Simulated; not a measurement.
# Fe2Cr4O8, PBE +U: a self-consistent calculation at fixed positions

Program: an electronic-structure code (development build), plane waves with its own PAW datasets. The cell is strained, with displaced atoms. It was generated, and needn't be a real material.

## Input

Lengths are in Å, energies in eV and positions fractional. Keys for the starting density, mixing and convergence are left out.

```yaml
crystal:
  lattice:
    - [-0.071093, 4.304569, 4.264316]
    - [4.241999, 0.026014, 4.167209]
    - [4.333202, 4.298665, -0.065189]
  atoms:
    - { symbol: Fe, position: [0.136761, 0.121, 0.105366] }
    - { symbol: Fe, position: [0.852746, 0.879741, 0.867361] }
    - { symbol: Cr, position: [0.472922, 0.515117, 0.510044] }
    - { symbol: Cr, position: [0.007937, 0.48575, 0.51352] }
    - { symbol: Cr, position: [0.496219, 0.516648, 0.001336] }
    - { symbol: Cr, position: [0.508247, 0.985835, 0.508314] }
    - { symbol: O, position: [0.267203, 0.254039, 0.265064] }
    - { symbol: O, position: [0.283272, 0.728649, 0.76149] }
    - { symbol: O, position: [0.261846, 0.262384, 0.696388] }
    - { symbol: O, position: [0.771357, 0.283121, 0.739192] }
    - { symbol: O, position: [0.712045, 0.249095, 0.274837] }
    - { symbol: O, position: [0.714242, 0.768638, 0.731443] }
    - { symbol: O, position: [0.270235, 0.710601, 0.262633] }
    - { symbol: O, position: [0.762381, 0.736183, 0.256871] }
kpoints:
  mp_grid: { grid: [4, 4, 4], shift: [0.5, 0.0, 0.5] }
magnetization:
  spin_polarized: true
scf:
  occupations: { method: fermi_dirac }
hamiltonian:
  pseudopotentials: { kind: paw }
  xc: pbe
  hubbard:
    projectors: atomic
    sites:
      - { species: Cr, l: d, u: 7.22, j: 0.88 }
      - { species: Fe, l: d, u: 6.31, j: 0.8 }
basis:
  ecutwfc: 420
```

## Result

- Free energy: -26993.7323 eV per cell, -1928.1237 eV per atom (its zero depends on the PAW datasets)
- Energy extrapolated to zero smearing: -26993.7323 eV per cell
- Valence electrons: 136
- k-points at the start of the run: 32
- Spin: collinear
- Total spin moment of the cell: about 4.0 μB

Electrons near each atom are the smooth valence density's integral over a sphere (radii in Å: Fe 1.40, Cr 1.40, O 0.95). The spheres may overlap, only waves up to 11 Å⁻¹ are summed, and the values aren't ionic charges. The spin moments are the program's own, from other spheres that don't overlap.

| Atom | Electrons | Spin moment, μB |
|---|---|---|
| Fe 1 | 15.28 | -3.34 |
| Fe 2 | 15.65 | -3.22 |
| Cr 3 | 13.59 | 2.47 |
| Cr 4 | 13.91 | 2.35 |
| Cr 5 | 13.75 | 2.44 |
| Cr 6 | 14.01 | 2.31 |
| O 7 | 5.69 | -0.10 |
| O 8 | 5.74 | -0.08 |
| O 9 | 5.80 | -0.07 |
| O 10 | 5.74 | -0.09 |
| O 11 | 5.68 | -0.10 |
| O 12 | 5.83 | -0.07 |
| O 13 | 5.78 | -0.08 |
| O 14 | 5.68 | -0.10 |

Long-wave Fourier components of the smooth valence density, as its integral over the cell times exp(-iG·r), in electrons:

| h k l | d, Å | Re | Im |
|---|---|---|---|
| 1 0 0 | 5.016 | -10.2 | -1.73 |
| 0 0 1 | 5.006 | -7.69 | 3.61 |
| 1 1 1 | 4.906 | 9.85 | -4.23 |
| 0 1 0 | 4.867 | -6.79 | 2.08 |
| 0 1 1 | 4.321 | 1.41 | 2.19 |
| 1 0 1 | 4.288 | -1.70 | 1.56 |
| 1 1 0 | 4.246 | -2.49 | -0.32 |
| 1 0 -1 | 3.087 | 23.0 | 0.52 |
| 1 1 2 | 3.051 | -23.3 | 0.33 |
| 1 -1 0 | 3.036 | 22.6 | 9.33 |
| 2 1 1 | 3.029 | -23.1 | 1.28 |
| 0 1 -1 | 3.006 | 23.1 | 0.85 |
| 1 2 1 | 2.973 | -22.9 | -3.79 |
| 0 1 2 | 2.629 | -28.8 | 0.24 |

This state isn't known to be the ground state.
